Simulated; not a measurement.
# Zr2V4, PBE: a self-consistent calculation at fixed positions

Program: an electronic-structure code (development build), plane waves with its own PAW datasets. The cell is a known structure type with other elements put in, at an estimated volume. It was generated, and needn't be a real material.

## Input

Lengths are in Å, energies in eV and positions fractional. Keys for the starting density, mixing and convergence are left out.

```yaml
crystal:
  lattice:
    - [0.0, 3.621732, 3.621732]
    - [3.621732, 0.0, 3.621732]
    - [3.621732, 3.621732, 0.0]
  atoms:
    - { symbol: Zr, position: [0.0, 0.0, 0.0] }
    - { symbol: Zr, position: [0.25, 0.25, 0.25] }
    - { symbol: V, position: [0.625, 0.625, 0.625], spin: 2, spin_axis: [-0.49932, -0.41124, 0.7626] }
    - { symbol: V, position: [0.125, 0.625, 0.625], spin: 2, spin_axis: [0.47572, -0.7319, 0.48786] }
    - { symbol: V, position: [0.625, 0.625, 0.125], spin: 2, spin_axis: [0.48322, -0.33806, -0.80759] }
    - { symbol: V, position: [0.625, 0.125, 0.625], spin: 2, spin_axis: [-0.20349, 0.83333, -0.51396] }
kpoints:
  mp_grid: { grid: [4, 4, 4], shift: [0.0, 0.0, 0.0] }
magnetization:
  noncollinear: true
  spin_orbit: false
scf:
  occupations: { method: fermi_dirac }
hamiltonian:
  pseudopotentials: { kind: paw }
  xc: pbe
basis:
  ecutwfc: 420
```

## Result

- Free energy: -20017.1323 eV per cell, -3336.1887 eV per atom (its zero depends on the PAW datasets)
- Energy extrapolated to zero smearing: -20016.9558 eV per cell
- Valence electrons: 76
- k-points at the start of the run: 36
- Spin: spinor wavefunctions, with every site's spin moment under 0.01 μB

Electrons near each atom are the smooth valence density's integral over a sphere (radii in Å: Zr 1.40, V 1.40). The spheres may overlap, only waves up to 11 Å⁻¹ are summed, and the values aren't ionic charges.

| Atom | Electrons |
|---|---|
| Zr 1 | 10.21 |
| Zr 2 | 10.21 |
| V 3 | 12.54 |
| V 4 | 12.54 |
| V 5 | 12.54 |
| V 6 | 12.54 |

Long-wave Fourier components of the smooth valence density, as its integral over the cell times exp(-iG·r), in electrons:

| h k l | d, Å | Re | Im |
|---|---|---|---|
| 0 1 0 | 4.182 | -6.26 | 6.26 |
| 1 0 0 | 4.182 | -6.26 | 6.26 |
| 0 0 1 | 4.182 | -6.26 | 6.26 |
| 1 1 1 | 4.182 | -6.26 | -6.26 |
| 1 -1 0 | 2.561 | 9.67 | 0.00 |
| 0 1 -1 | 2.561 | 9.67 | 0.00 |
| 1 0 -1 | 2.561 | 9.67 | 0.00 |
| 1 2 1 | 2.561 | 9.67 | 0.00 |
| 2 1 1 | 2.561 | 9.67 | 0.00 |
| 1 1 2 | 2.561 | 9.67 | 0.00 |
| 1 2 0 | 2.184 | 12.6 | 12.6 |
| 2 1 0 | 2.184 | 12.6 | 12.6 |
| 2 2 1 | 2.184 | 12.6 | -12.6 |
| 0 2 1 | 2.184 | 12.6 | 12.6 |

This state isn't known to be the ground state.
